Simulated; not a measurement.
# Na2Ge2Au2, a composed functional: a self-consistent calculation at fixed positions

Program: an electronic-structure code (development build), plane waves with its own PAW datasets. The cell matches entry 1510167 of the Crystallography Open Database, at 1.042 times its volume per atom.

## Input

Lengths are in Å, energies in eV and positions fractional. Keys for the starting density, mixing and convergence are left out.

```yaml
crystal:
  lattice:
    - [-2.241161, 3.668367, 3.816866]
    - [4.482321, 0.0, 0.0]
    - [2.241161, 3.668367, -3.816866]
  atoms:
    - { symbol: Na, position: [0.5913, 0.5913, 0.4087] }
    - { symbol: Na, position: [0.2201, 0.7201, 0.7799] }
    - { symbol: Ge, position: [0.64643, 0.32323, 0.99997] }
    - { symbol: Ge, position: [3.0e-05, 0.32323, 0.35357] }
    - { symbol: Au, position: [0.2028, 0.0, 0.2028] }
    - { symbol: Au, position: [0.7972, 0.0, 0.7972] }
kpoints:
  mp_grid: { grid: [4, 5, 4], shift: [0.5, 0.0, 0.5] }
magnetization:
  spin_polarized: false
scf:
  occupations: { method: fermi_dirac }
  lower_state_search: "off"
hamiltonian:
  pseudopotentials: { kind: paw }
  xc: { exchange: r2scan, correlation: pbesol }
basis:
  ecutwfc: 500
```

## Result

- Free energy: -37954.0868 eV per cell, -6325.6811 eV per atom (its zero depends on the PAW datasets)
- Energy extrapolated to zero smearing: -37954.0578 eV per cell
- Valence electrons: 84
- k-points at the start of the run: 26
- Spin: not polarised

Electrons near each atom are the smooth valence density's integral over a sphere (radii in Å: Na 1.40, Ge 1.40, Au 1.40). The spheres may overlap, only waves up to 11 Å⁻¹ are summed, and the values aren't ionic charges.

| Atom | Electrons |
|---|---|
| Na 1 | 8.34 |
| Na 2 | 8.30 |
| Ge 3 | 12.93 |
| Ge 4 | 12.93 |
| Au 5 | 17.92 |
| Au 6 | 17.92 |

Long-wave Fourier components of the smooth valence density, as its integral over the cell times exp(-iG·r), in electrons:

| h k l | d, Å | Re | Im |
|---|---|---|---|
| 0 0 1 | 5.290 | 9.06 | -6.22 |
| 1 0 0 | 5.290 | 9.06 | 6.22 |
| 0 1 0 | 3.865 | 11.0 | -8.55 |
| 1 -1 -1 | 3.865 | 11.0 | -8.55 |
| 0 1 1 | 3.825 | -1.55 | 0.00 |
| 1 -1 0 | 3.825 | -1.55 | 0.00 |
| 1 0 -1 | 3.817 | 11.0 | 8.06 |
| 1 0 1 | 3.668 | -21.4 | 0.00 |
| 0 1 -1 | 2.702 | 19.6 | -9.87 |
| 1 1 0 | 2.702 | 19.6 | -9.87 |
| 1 -1 -2 | 2.702 | 19.6 | -9.87 |
| 2 -1 -1 | 2.702 | 19.6 | -9.87 |
| 1 -1 1 | 2.661 | -18.9 | -19.3 |
| 2 -1 0 | 2.661 | -18.9 | 19.3 |

This state isn't known to be the ground state.
